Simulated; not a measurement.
# Cu4Si2Mg2S8Te, PBE: a self-consistent calculation at fixed positions

Program: an electronic-structure code (development build), plane waves with its own PAW datasets. The cell is a crystal's, with a point defect. It was generated, and needn't be a real material.

## Input

Lengths are in Å, energies in eV and positions fractional. Keys for the starting density, mixing and convergence are left out.

```yaml
crystal:
  lattice:
    - [7.86936, 0.026613, 0.007662]
    - [0.022689, 6.646522, 0.053929]
    - [0.00626, 0.051679, 6.381018]
  atoms:
    - { symbol: Cu, position: [0.248527, 0.16137, 0.483476] }
    - { symbol: Cu, position: [0.249112, 0.81534, 0.986542] }
    - { symbol: Cu, position: [0.756892, 0.13852, 0.490316] }
    - { symbol: Cu, position: [0.731288, 0.808221, 0.98043] }
    - { symbol: Si, position: [0.000864, 0.279858, 0.993023] }
    - { symbol: Si, position: [0.477539, 0.653385, 0.49218] }
    - { symbol: Mg, position: [0.024068, 0.614779, 0.500833] }
    - { symbol: Mg, position: [0.503099, 0.399643, 0.031488] }
    - { symbol: S, position: [0.219968, 0.159928, 0.104953] }
    - { symbol: S, position: [0.271468, 0.874554, 0.628357] }
    - { symbol: S, position: [0.752963, 0.19751, 0.162703] }
    - { symbol: S, position: [0.713168, 0.851802, 0.653173] }
    - { symbol: S, position: [0.970874, 0.325055, 0.644951] }
    - { symbol: S, position: [0.498974, 0.738045, 0.105333] }
    - { symbol: S, position: [0.007061, 0.660305, 0.103436] }
    - { symbol: S, position: [0.496229, 0.38289, 0.605382] }
    - { symbol: Te, position: [0.298193, 0.56128, 0.260355] }
kpoints:
  mp_grid: { grid: [3, 3, 3], shift: [0.0, 0.5, 0.5] }
magnetization:
  spin_polarized: false
scf:
  occupations: { method: fermi_dirac }
  lower_state_search: "off"
hamiltonian:
  pseudopotentials: { kind: paw }
  xc: pbe
basis:
  ecutwfc: 420
```

## Result

- Free energy: -45815.2290 eV per cell, -2695.0135 eV per atom (its zero depends on the PAW datasets)
- Energy extrapolated to zero smearing: -45815.1783 eV per cell
- Valence electrons: 168
- k-points at the start of the run: 14
- Spin: not polarised

Electrons near each atom are the smooth valence density's integral over a sphere (radii in Å: Cu 1.40, Si 1.40, Mg 1.40, S 1.32, Te 1.40). The spheres may overlap, only waves up to 11 Å⁻¹ are summed, and the values aren't ionic charges.

| Atom | Electrons |
|---|---|
| Cu 1 | 18.57 |
| Cu 2 | 19.00 |
| Cu 3 | 18.82 |
| Cu 4 | 18.89 |
| Si 5 | 3.58 |
| Si 6 | 4.26 |
| Mg 7 | 9.16 |
| Mg 8 | 9.24 |
| S 9 | 5.56 |
| S 10 | 5.53 |
| S 11 | 5.46 |
| S 12 | 5.48 |
| S 13 | 5.49 |
| S 14 | 6.02 |
| S 15 | 5.40 |
| S 16 | 5.60 |
| Te 17 | 14.96 |

Long-wave Fourier components of the smooth valence density, as its integral over the cell times exp(-iG·r), in electrons:

| h k l | d, Å | Re | Im |
|---|---|---|---|
| 1 0 0 | 7.869 | -6.48 | -15.1 |
| 0 1 0 | 6.646 | 6.92 | 9.76 |
| 0 0 1 | 6.380 | -0.15 | -13.4 |
| 1 1 0 | 5.094 | 8.92 | 10.6 |
| 1 -1 0 | 5.061 | -1.57 | 13.5 |
| 1 0 1 | 4.961 | -25.3 | 5.53 |
| 1 0 -1 | 4.952 | 1.71 | -3.04 |
| 0 1 1 | 4.640 | -7.85 | 57.5 |
| 0 1 -1 | 4.566 | -2.39 | 32.7 |
| 1 1 1 | 4.008 | 17.5 | -16.4 |
| 1 -1 -1 | 3.986 | -0.56 | -3.72 |
| 1 1 -1 | 3.955 | -4.18 | 2.92 |
| 1 -1 1 | 3.943 | 17.7 | -1.45 |
| 2 0 0 | 3.935 | -53.9 | 0.83 |

This state isn't known to be the ground state.
